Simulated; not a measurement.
# AgSc3, r2SCAN: a self-consistent calculation at fixed positions

Program: an electronic-structure code (development build), plane waves with its own PAW datasets. The cell is a known structure type with other elements put in, at an estimated volume. It was generated, and needn't be a real material.

## Input

Lengths are in Å, energies in eV and positions fractional. Keys for the starting density, mixing and convergence are left out.

```yaml
crystal:
  lattice:
    - [4.311878, 0.0, 0.0]
    - [0.0, 4.311878, 0.0]
    - [0.0, 0.0, 4.311878]
  atoms:
    - { symbol: Ag, position: [0.0, 0.0, 0.0] }
    - { symbol: Sc, position: [0.0, 0.5, 0.5] }
    - { symbol: Sc, position: [0.5, 0.0, 0.5] }
    - { symbol: Sc, position: [0.5, 0.5, 0.0] }
kpoints:
  mp_grid: { grid: [4, 4, 4], shift: [0.5, 0.5, 0.5] }
magnetization:
  spin_polarized: false
scf:
  occupations: { method: fermi_dirac }
  lower_state_search: "off"
hamiltonian:
  pseudopotentials: { kind: paw }
  xc: r2scan
basis:
  ecutwfc: 500
```

## Result

- Free energy: -14025.6912 eV per cell, -3506.4228 eV per atom (its zero depends on the PAW datasets)
- Energy extrapolated to zero smearing: -14025.5867 eV per cell
- Valence electrons: 52
- k-points at the start of the run: 4
- Spin: not polarised

Electrons near each atom are the smooth valence density's integral over a sphere (radii in Å: Ag 1.40, Sc 1.40). The spheres may overlap, only waves up to 11 Å⁻¹ are summed, and the values aren't ionic charges.

| Atom | Electrons |
|---|---|
| Ag 1 | 18.25 |
| Sc 2 | 9.58 |
| Sc 3 | 9.58 |
| Sc 4 | 9.58 |

Long-wave Fourier components of the smooth valence density, as its integral over the cell times exp(-iG·r), in electrons:

| h k l | d, Å | Re | Im |
|---|---|---|---|
| 0 0 1 | 4.312 | 7.36 | 0.00 |
| 0 1 0 | 4.312 | 7.36 | 0.00 |
| 1 0 0 | 4.312 | 7.36 | 0.00 |
| 0 1 1 | 3.049 | 6.46 | 0.00 |
| 0 1 -1 | 3.049 | 6.46 | 0.00 |
| 1 0 1 | 3.049 | 6.46 | 0.00 |
| 1 0 -1 | 3.049 | 6.46 | 0.00 |
| 1 1 0 | 3.049 | 6.46 | 0.00 |
| 1 -1 0 | 3.049 | 6.46 | 0.00 |
| 1 1 1 | 2.490 | 26.4 | 0.00 |
| 1 1 -1 | 2.490 | 26.4 | 0.00 |
| 1 -1 1 | 2.490 | 26.4 | 0.00 |
| 1 -1 -1 | 2.490 | 26.4 | 0.00 |
| 0 0 2 | 2.156 | 22.7 | 0.00 |

This state isn't known to be the ground state.
